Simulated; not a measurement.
# Sr2GaTaO6, r2SCAN: a self-consistent calculation at fixed positions

Program: an electronic-structure code (development build), plane waves with its own PAW datasets. The cell matches entry 2100516 of the Crystallography Open Database, at 1.040 times its volume per atom.

## Input

Lengths are in Å, energies in eV and positions fractional. Keys for the starting density, mixing and convergence are left out.

```yaml
crystal:
  lattice:
    - [0.0, 5.649006, 0.0]
    - [5.649006, 0.0, 0.0]
    - [2.824503, 2.824503, -3.999564]
  atoms:
    - { symbol: Sr, position: [0.75, 0.25, 0.5] }
    - { symbol: Sr, position: [0.25, 0.75, 0.5] }
    - { symbol: Ga, position: [0.0, 0.0, 0.0] }
    - { symbol: Ta, position: [0.5, 0.5, 0.0] }
    - { symbol: O, position: [0.2499, 0.2499, 0.5002] }
    - { symbol: O, position: [0.7501, 0.7501, 0.4998] }
    - { symbol: O, position: [0.2327, 0.2671, 0.0] }
    - { symbol: O, position: [0.2671, 0.7673, 0.0] }
    - { symbol: O, position: [0.7673, 0.7329, 0.0] }
    - { symbol: O, position: [0.7329, 0.2327, 0.0] }
kpoints:
  mp_grid: { grid: [4, 4, 5], shift: [0.5, 0.5, 0.0] }
magnetization:
  spin_polarized: false
scf:
  occupations: { method: fermi_dirac }
  lower_state_search: "off"
hamiltonian:
  pseudopotentials: { kind: paw }
  xc: r2scan
basis:
  ecutwfc: 500
```

## Result

- Free energy: -24271.1191 eV per cell, -2427.1119 eV per atom (its zero depends on the PAW datasets)
- Energy extrapolated to zero smearing: -24271.1191 eV per cell
- Valence electrons: 82
- k-points at the start of the run: 40
- Spin: not polarised

Electrons near each atom are the smooth valence density's integral over a sphere (radii in Å: Sr 1.40, Ga 1.40, Ta 1.40, O 0.95). The spheres may overlap, only waves up to 11 Å⁻¹ are summed, and the values aren't ionic charges.

| Atom | Electrons |
|---|---|
| Sr 1 | 8.00 |
| Sr 2 | 8.00 |
| Ga 3 | 12.71 |
| Ta 4 | 11.73 |
| O 5 | 5.78 |
| O 6 | 5.78 |
| O 7 | 5.78 |
| O 8 | 5.78 |
| O 9 | 5.78 |
| O 10 | 5.78 |

Long-wave Fourier components of the smooth valence density, as the integral over the cell of the density times exp(-iG·r), in electrons:

| h k l | d, Å | Re | Im |
|---|---|---|---|
| 0 1 0 | 4.614 | 1.53 | 0.00 |
| 0 1 1 | 4.614 | 1.53 | 0.00 |
| 1 0 0 | 4.614 | 1.53 | 0.00 |
| 1 0 1 | 4.614 | 1.53 | 0.00 |
| 0 0 1 | 4.000 | 16.7 | 0.00 |
| 1 1 1 | 3.994 | 16.4 | 0.00 |
| 1 -1 0 | 3.994 | 16.4 | 0.00 |
| 1 1 0 | 2.826 | 14.3 | 0.00 |
| 1 1 2 | 2.826 | 14.3 | 0.00 |
| 1 -1 1 | 2.826 | 14.3 | 0.00 |
| 1 -1 -1 | 2.826 | 14.3 | 0.00 |
| 0 2 1 | 2.825 | 14.9 | 0.00 |
| 2 0 1 | 2.825 | 14.9 | 0.00 |
| 0 1 2 | 2.411 | 3.13 | 0.00 |

This state isn't known to be the ground state.
